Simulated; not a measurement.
# Re2Ti2, PBE +U with spin-orbit coupling: a self-consistent calculation at fixed positions

Program: an electronic-structure code (development build), plane waves with its own PAW datasets. The cell is strained, with displaced atoms. It was generated, and needn't be a real material.

## Input

Lengths are in Å, energies in eV and positions fractional. Keys for the starting density, mixing and convergence are left out.

```yaml
crystal:
  lattice:
    - [6.169589, 0.151721, -0.036852]
    - [0.075861, 3.188758, 0.015721]
    - [-0.018426, 0.015721, 3.050363]
  atoms:
    - { symbol: Re, position: [0.993835, 0.003074, 0.997215] }
    - { symbol: Re, position: [0.508226, 0.980932, 0.988796] }
    - { symbol: Ti, position: [0.243017, 0.512583, 0.474721] }
    - { symbol: Ti, position: [0.75684, 0.499178, 0.481014] }
kpoints:
  mp_grid: { grid: [3, 6, 6], shift: [0.0, 0.5, 0.5] }
magnetization:
  noncollinear: true
  spin_orbit: true
scf:
  occupations: { method: fermi_dirac }
hamiltonian:
  pseudopotentials: { kind: paw_fr }
  xc: pbe
  hubbard:
    projectors: all-electron-ortho-atomic
    sites: [{ species: Re, l: d, u_eff: 5.19 }]
basis:
  ecutwfc: 420
```

## Result

- Free energy: -26779.1716 eV per cell, -6694.7929 eV per atom (its zero depends on the PAW datasets)
- Energy extrapolated to zero smearing: -26779.1260 eV per cell
- Valence electrons: 54
- k-points at the start of the run: 54
- Spin: spinor wavefunctions, with every site's spin moment under 0.01 μB

Electrons near each atom are the smooth valence density's integral over a sphere (radii in Å: Re 1.40, Ti 1.40). The spheres may overlap, only waves up to 11 Å⁻¹ are summed, and the values aren't ionic charges.

| Atom | Electrons |
|---|---|
| Re 1 | 13.91 |
| Re 2 | 13.80 |
| Ti 3 | 11.29 |
| Ti 4 | 11.45 |

Eigenvalues of the Hubbard occupation matrices (spin and orbital together):

- Re 1 5d: 0.45 0.45 0.48 0.48 0.59 0.59 0.79 0.79 0.80 0.80
- Re 2 5d: 0.46 0.46 0.48 0.48 0.54 0.54 0.81 0.81 0.81 0.81

Long-wave Fourier components of the smooth valence density, as its integral over the cell times exp(-iG·r), in electrons:

| h k l | d, Å | Re | Im |
|---|---|---|---|
| 1 0 0 | 6.164 | 0.92 | 1.18 |
| 0 1 0 | 3.186 | 2.24 | 1.47 |
| 2 0 0 | 3.082 | 2.06 | -0.24 |
| 0 0 1 | 3.050 | 2.16 | -1.33 |
| 1 1 0 | 2.888 | 0.01 | -0.41 |
| 1 -1 0 | 2.776 | -1.06 | 1.68 |
| 1 0 -1 | 2.747 | -0.26 | 1.11 |
| 1 0 1 | 2.720 | -0.84 | 0.14 |
| 2 1 0 | 2.271 | 22.5 | 0.02 |
| 0 1 1 | 2.215 | 21.6 | 2.13 |
| 0 1 -1 | 2.192 | 21.2 | -1.80 |
| 2 0 -1 | 2.181 | 21.1 | -2.06 |
| 2 -1 0 | 2.163 | 20.7 | -0.26 |
| 2 0 1 | 2.155 | 20.7 | 1.77 |

A later search on this cell and these settings reached a lower state, so the state above isn't the ground state.
